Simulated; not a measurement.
# V2Er2, PBE +U: a self-consistent calculation at fixed positions

Program: an electronic-structure code (development build), plane waves with its own PAW datasets. The cell is a known structure type with other elements put in, at an estimated volume. It was generated, and needn't be a real material.

## Input

Lengths are in Å, energies in eV and positions fractional. Keys for the starting density, mixing and convergence are left out.

```yaml
crystal:
  lattice:
    - [3.71827534, 0.0, 0.0]
    - [1.85913767, -5.11679073, 0.0]
    - [0.0, 0.0, -4.24077769]
  atoms:
    - { symbol: V, position: [0.0724, 0.8552, 0.25], spin: 2.0 }
    - { symbol: V, position: [0.9276, 0.1448, 0.75], spin: 2.0 }
    - { symbol: Er, position: [0.36178, 0.27644, 0.25], spin: 3.0 }
    - { symbol: Er, position: [0.63822, 0.72356, 0.75], spin: 3.0 }
kpoints:
  mp_grid: { grid: [5, 4, 4], shift: [0.0, 0.0, 0.0] }
magnetization:
  spin_polarized: true
scf:
  occupations: { method: methfessel_paxton, width: 0.0324 }
hamiltonian:
  pseudopotentials: { kind: paw }
  xc: pbe
  hubbard:
    projectors: all-electron-ortho-atomic
    sites:
      - { species: Er, l: f, u_eff: 4.71 }
      - { species: V, l: d, u_eff: 6.09 }
basis:
  ecutwfc: 420
```

## Result

- Free energy: -29987.4644 eV per cell, -7496.8661 eV per atom (its zero depends on the PAW datasets)
- Energy extrapolated to zero smearing: -29987.4644 eV per cell
- Valence electrons: 70
- k-points at the start of the run: 42 (the crystal's symmetry wasn't imposed)
- Spin: collinear
- Total spin moment of the cell: about 0.0 μB

Electrons near each atom are the smooth valence density's integral over a sphere (radii in Å: V 1.40, Er 1.40). The spheres may overlap, only waves up to 11 Å⁻¹ are summed, and the values aren't ionic charges. The spin moments are the program's own, from other spheres that don't overlap.

| Atom | Electrons | Spin moment, μB |
|---|---|---|
| V 1 | 12.35 | 2.86 |
| V 2 | 12.35 | -2.86 |
| Er 3 | 20.06 | 2.99 |
| Er 4 | 20.06 | -2.99 |

Long-wave Fourier components of the smooth valence density, as its integral over the cell times exp(-iG·r), in electrons:

| h k l | d, Å | Re | Im |
|---|---|---|---|
| 0 1 0 | 5.117 | 7.40 | 0.00 |
| 1 0 0 | 3.495 | -3.64 | 0.00 |
| 1 1 0 | 3.495 | -3.64 | 0.00 |
| 0 1 1 | 3.265 | -15.9 | 0.00 |
| 0 1 -1 | 3.265 | 15.9 | 0.00 |
| 1 0 1 | 2.697 | -27.1 | 0.00 |
| 1 0 -1 | 2.697 | 27.1 | 0.00 |
| 1 1 1 | 2.697 | 27.1 | 0.00 |
| 1 1 -1 | 2.697 | -27.1 | 0.00 |
| 0 2 0 | 2.558 | -27.8 | 0.00 |
| 1 2 0 | 2.514 | 24.7 | 0.00 |
| 1 -1 0 | 2.514 | 24.7 | 0.00 |
| 0 2 1 | 2.191 | 19.5 | 0.00 |
| 0 2 -1 | 2.191 | -19.5 | 0.00 |

This state isn't known to be the ground state. An open f shell has many self-consistent states, and a run often ends in a higher one.
